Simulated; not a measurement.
# Hg2CoHf, PBE0: a self-consistent calculation at fixed positions

Program: an electronic-structure code (development build), plane waves with its own PAW datasets. The cell is a known structure type with other elements put in, then strained and with its atoms displaced. It was generated, and needn't be a real material.

## Input

Lengths are in Å, energies in eV and positions fractional. Keys for the starting density, mixing and convergence are left out.

```yaml
crystal:
  lattice:
    - [-0.022026, 3.360331, 3.381365]
    - [3.393631, -0.029054, 3.388393]
    - [3.356747, 3.330475, 0.00783]
  atoms:
    - { symbol: Hg, position: [0.038038, 0.9533, 0.99564] }
    - { symbol: Hg, position: [0.807392, 0.669431, 0.784874] }
    - { symbol: Co, position: [0.433641, 0.477003, 0.592985], spin: 3.0 }
    - { symbol: Hf, position: [0.269271, 0.230144, 0.233184] }
kpoints:
  mp_grid: { grid: [5, 5, 5], shift: [0, 0, 0] }
magnetization:
  spin_polarized: true
scf:
  occupations: { method: fermi_dirac, width: 0.0515 }
hamiltonian:
  pseudopotentials: { kind: paw }
  xc: pbe0
basis:
  ecutwfc: 420
```

## Result

- Free energy: -48470.3093 eV per cell, -12117.5773 eV per atom (its zero depends on the PAW datasets)
- Energy extrapolated to zero smearing: -48470.3087 eV per cell
- Valence electrons: 83
- k-points at the start of the run: 63
- Spin: collinear
- Total spin moment of the cell: about 1.7 μB

Electrons near each atom are the smooth valence density's integral over a sphere (radii in Å: Hg 1.40, Co 1.39, Hf 1.40). The spheres may overlap, only waves up to 11 Å⁻¹ are summed, and the values aren't ionic charges. The spin moments are the program's own, from other spheres that don't overlap.

| Atom | Electrons | Spin moment, μB |
|---|---|---|
| Hg 1 | 18.82 | 0.01 |
| Hg 2 | 18.75 | 0.00 |
| Co 3 | 16.48 | 1.95 |
| Hf 4 | 23.85 | -0.12 |

Long-wave Fourier components of the smooth valence density, as its integral over the cell times exp(-iG·r), in electrons:

| h k l | d, Å | Re | Im |
|---|---|---|---|
| 0 1 0 | 3.926 | -4.39 | -4.47 |
| 1 0 0 | 3.915 | 4.54 | -15.1 |
| 1 1 1 | 3.881 | -2.46 | 6.49 |
| 0 0 1 | 3.869 | 8.57 | 2.89 |
| 0 1 1 | 3.386 | -6.21 | -9.51 |
| 1 1 0 | 3.381 | -7.21 | 5.83 |
| 1 0 1 | 3.360 | -3.52 | 2.62 |
| 1 -1 0 | 2.406 | 39.9 | -13.2 |
| 1 2 1 | 2.398 | 43.4 | 12.5 |
| 1 0 -1 | 2.387 | 39.3 | 1.99 |
| 2 1 1 | 2.383 | 43.3 | -1.64 |
| 0 1 -1 | 2.383 | 39.4 | 16.7 |
| 1 1 2 | 2.364 | 41.9 | -4.93 |
| 0 2 1 | 2.052 | -1.44 | 13.6 |

This state isn't known to be the ground state.
